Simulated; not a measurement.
# TeCd2Cl6, PBE: a self-consistent calculation at fixed positions

Program: an electronic-structure code (development build), plane waves with its own PAW datasets. The cell is a known structure type with other elements put in, at an estimated volume. It was generated, and needn't be a real material.

## Input

Lengths are in Å, energies in eV and positions fractional. Keys for the starting density, mixing and convergence are left out.

```yaml
crystal:
  lattice:
    - [0.0, 4.8031, 4.8031]
    - [4.8031, 0.0, 4.8031]
    - [4.8031, 4.8031, 0.0]
  atoms:
    - { symbol: Te, position: [0.0, 0.0, 0.0] }
    - { symbol: Cd, position: [0.25, 0.25, 0.25] }
    - { symbol: Cd, position: [0.75, 0.75, 0.75] }
    - { symbol: Cl, position: [0.755, 0.245, 0.245] }
    - { symbol: Cl, position: [0.245, 0.755, 0.245] }
    - { symbol: Cl, position: [0.245, 0.755, 0.755] }
    - { symbol: Cl, position: [0.755, 0.245, 0.755] }
    - { symbol: Cl, position: [0.245, 0.245, 0.755] }
    - { symbol: Cl, position: [0.755, 0.755, 0.245] }
kpoints:
  mp_grid: { grid: [3, 3, 3], shift: [0.0, 0.0, 0.0] }
magnetization:
  spin_polarized: false
scf:
  occupations: { method: fermi_dirac }
  lower_state_search: "off"
hamiltonian:
  pseudopotentials: { kind: paw }
  xc: pbe
basis:
  ecutwfc: 420
```

## Result

- Free energy: -29968.0161 eV per cell, -3329.7796 eV per atom (its zero depends on the PAW datasets)
- Energy extrapolated to zero smearing: -29967.9455 eV per cell
- Valence electrons: 98
- k-points at the start of the run: 4
- Spin: not polarised

Electrons near each atom are the smooth valence density's integral over a sphere (radii in Å: Te 1.40, Cd 1.40, Cl 1.28). The spheres may overlap, only waves up to 11 Å⁻¹ are summed, and the values aren't ionic charges.

| Atom | Electrons |
|---|---|
| Te 1 | 14.39 |
| Cd 2 | 18.44 |
| Cd 3 | 18.44 |
| Cl 4 | 6.26 |
| Cl 5 | 6.26 |
| Cl 6 | 6.26 |
| Cl 7 | 6.26 |
| Cl 8 | 6.26 |
| Cl 9 | 6.26 |

Long-wave Fourier components of the smooth valence density, as its integral over the cell times exp(-iG·r), in electrons:

| h k l | d, Å | Re | Im |
|---|---|---|---|
| 0 0 1 | 5.546 | 14.2 | 0.00 |
| 0 1 0 | 5.546 | 14.2 | 0.00 |
| 1 0 0 | 5.546 | 14.2 | 0.00 |
| 1 1 1 | 5.546 | 14.2 | 0.00 |
| 0 1 1 | 4.803 | -10.4 | 0.00 |
| 1 0 1 | 4.803 | -10.4 | 0.00 |
| 1 1 0 | 4.803 | -10.4 | 0.00 |
| 0 1 -1 | 3.396 | 30.9 | 0.00 |
| 1 0 -1 | 3.396 | 30.9 | 0.00 |
| 1 1 2 | 3.396 | 30.9 | 0.00 |
| 1 2 1 | 3.396 | 30.9 | 0.00 |
| 1 -1 0 | 3.396 | 30.9 | 0.00 |
| 2 1 1 | 3.396 | 30.9 | 0.00 |
| 0 1 2 | 2.896 | 8.74 | 0.00 |

This state isn't known to be the ground state.
